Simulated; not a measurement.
# Tb2Cs2Cd2S6, r2SCAN: a self-consistent calculation at fixed positions

Program: an electronic-structure code (development build), plane waves with its own PAW datasets. The cell is a known structure type with other elements put in, then strained and with its atoms displaced. It was generated, and needn't be a real material.

## Input

Lengths are in Å, energies in eV and positions fractional. Keys for the starting density, mixing and convergence are left out.

```yaml
crystal:
  lattice:
    - [4.019241, -0.020449, 0.053597]
    - [2.047607, -7.841334, 0.108695]
    - [-0.139735, 0.114937, -10.404402]
  atoms:
    - { symbol: Tb, position: [0.010059, 0.997481, 0.009926] }
    - { symbol: Tb, position: [0.986131, 0.997504, 0.502964] }
    - { symbol: Cs, position: [0.745801, 0.514391, 0.744089] }
    - { symbol: Cs, position: [0.261392, 0.477824, 0.246008] }
    - { symbol: Cd, position: [0.466148, 0.085623, 0.742618] }
    - { symbol: Cd, position: [0.568079, 0.918124, 0.254379] }
    - { symbol: S, position: [0.364003, 0.247351, 0.950784] }
    - { symbol: S, position: [0.60394, 0.754163, 0.46797] }
    - { symbol: S, position: [0.640936, 0.761301, 0.040978] }
    - { symbol: S, position: [0.374961, 0.237408, 0.553176] }
    - { symbol: S, position: [0.050426, 0.887979, 0.754771] }
    - { symbol: S, position: [0.951691, 0.127203, 0.250838] }
kpoints:
  mp_grid: { grid: [5, 3, 2], shift: [0.0, 0.5, 0.0] }
magnetization:
  spin_polarized: false
scf:
  occupations: { method: fermi_dirac }
  lower_state_search: standard
hamiltonian:
  pseudopotentials: { kind: paw }
  xc: r2scan
basis:
  ecutwfc: 500
```

## Result

- Free energy: -53264.6802 eV per cell, -4438.7234 eV per atom (its zero depends on the PAW datasets)
- Energy extrapolated to zero smearing: -53264.6649 eV per cell
- Valence electrons: 132
- k-points at the start of the run: 16
- Spin: not polarised

Electrons near each atom are the smooth valence density's integral over a sphere (radii in Å: Tb 1.40, Cs 1.40, Cd 1.40, S 1.32). The spheres may overlap, only waves up to 11 Å⁻¹ are summed, and the values aren't ionic charges.

| Atom | Electrons |
|---|---|
| Tb 1 | 16.74 |
| Tb 2 | 16.75 |
| Cs 3 | 6.69 |
| Cs 4 | 6.69 |
| Cd 5 | 18.99 |
| Cd 6 | 18.82 |
| S 7 | 5.33 |
| S 8 | 5.32 |
| S 9 | 5.35 |
| S 10 | 5.43 |
| S 11 | 5.43 |
| S 12 | 5.41 |

Long-wave Fourier components of the smooth valence density, as its integral over the cell times exp(-iG·r), in electrons:

| h k l | d, Å | Re | Im |
|---|---|---|---|
| 0 0 1 | 10.400 | -1.41 | 0.25 |
| 0 1 0 | 7.830 | 60.8 | -0.59 |
| 0 1 -1 | 6.320 | -16.2 | 0.69 |
| 0 1 1 | 6.192 | 14.0 | -0.50 |
| 0 0 2 | 5.200 | -8.50 | -4.22 |
| 0 1 -2 | 4.375 | 6.55 | 4.37 |
| 0 1 2 | 4.290 | 4.33 | -0.23 |
| 0 2 0 | 3.915 | 36.9 | 0.90 |
| 1 1 0 | 3.901 | -8.02 | 3.79 |
| 1 0 0 | 3.883 | -5.91 | 3.13 |
| 1 1 -1 | 3.690 | 3.93 | -0.94 |
| 0 2 -1 | 3.690 | -22.0 | 2.25 |
| 1 0 -1 | 3.662 | -4.08 | -0.15 |
| 0 2 1 | 3.638 | 20.7 | 0.11 |

This state isn't known to be the ground state.
